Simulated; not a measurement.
# Hg4Yb2, PBE +U: a self-consistent calculation at fixed positions

Program: an electronic-structure code (development build), plane waves with its own PAW datasets. The cell matches entry 1523875 of the Crystallography Open Database, at 1.015 times its volume per atom.

## Input

Lengths are in Å, energies in eV and positions fractional. Keys for the starting density, mixing and convergence are left out.

```yaml
crystal:
  lattice:
    - [4.92095545, 0.0, 3.55201319]
    - [-2.46047772, 4.26167205, 0.0]
    - [4.92095545, 0.0, -3.55201319]
  atoms:
    - { symbol: Hg, position: [0.39665, 0.6667, 0.93665] }
    - { symbol: Hg, position: [0.89665, 0.6667, 0.43665] }
    - { symbol: Hg, position: [0.10335, 0.3333, 0.56335] }
    - { symbol: Hg, position: [0.60335, 0.3333, 0.06335] }
    - { symbol: Yb, position: [0.0, 0.0, 0.0], spin: 1.0 }
    - { symbol: Yb, position: [0.5, 0.0, 0.5], spin: 1.0 }
kpoints:
  mp_grid: { grid: [4, 4, 4], shift: [0.5, 0.0, 0.5] }
magnetization:
  spin_polarized: true
scf:
  occupations: { method: cold, width: 0.0104 }
hamiltonian:
  pseudopotentials: { kind: paw }
  xc: pbe
  hubbard:
    projectors: all-electron-ortho-atomic
    sites: [{ species: Yb, l: f, u_eff: 6.87 }]
basis:
  ecutwfc: 420
```

## Result

- Free energy: -82845.5465 eV per cell, -13807.5911 eV per atom (its zero depends on the PAW datasets)
- Energy extrapolated to zero smearing: -82845.5466 eV per cell
- Valence electrons: 128
- k-points at the start of the run: 32
- Spin: collinear, with every site's spin moment under 0.01 μB

Electrons near each atom are the smooth valence density's integral over a sphere (radii in Å: Hg 1.40, Yb 1.40). The spheres may overlap, only waves up to 11 Å⁻¹ are summed, and the values aren't ionic charges.

| Atom | Electrons |
|---|---|
| Hg 1 | 18.66 |
| Hg 2 | 18.66 |
| Hg 3 | 18.66 |
| Hg 4 | 18.66 |
| Yb 5 | 22.07 |
| Yb 6 | 22.07 |

Long-wave Fourier components of the smooth valence density, as the integral over the cell of the density times exp(-iG·r), in electrons:

| h k l | d, Å | Re | Im |
|---|---|---|---|
| 1 0 1 | 4.262 | 7.58 | 0.00 |
| 1 -1 1 | 4.262 | 7.53 | 0.00 |
| 0 1 0 | 4.262 | 7.57 | 0.00 |
| 1 0 -1 | 3.552 | -18.8 | 0.00 |
| 0 0 2 | 2.728 | 63.3 | 0.00 |
| 2 0 0 | 2.728 | 43.5 | 0.00 |
| 0 1 -2 | 2.728 | 43.5 | 0.00 |
| 2 -1 0 | 2.728 | 63.3 | 0.00 |
| 1 1 -1 | 2.728 | 63.2 | 0.00 |
| 1 -1 -1 | 2.728 | 43.5 | 0.00 |
| 2 -1 2 | 2.461 | 69.8 | 0.00 |
| 1 1 1 | 2.461 | 69.8 | 0.00 |
| 1 -2 1 | 2.461 | 69.8 | 0.00 |
| 2 0 2 | 2.131 | 8.65 | 0.00 |

This state isn't known to be the ground state.
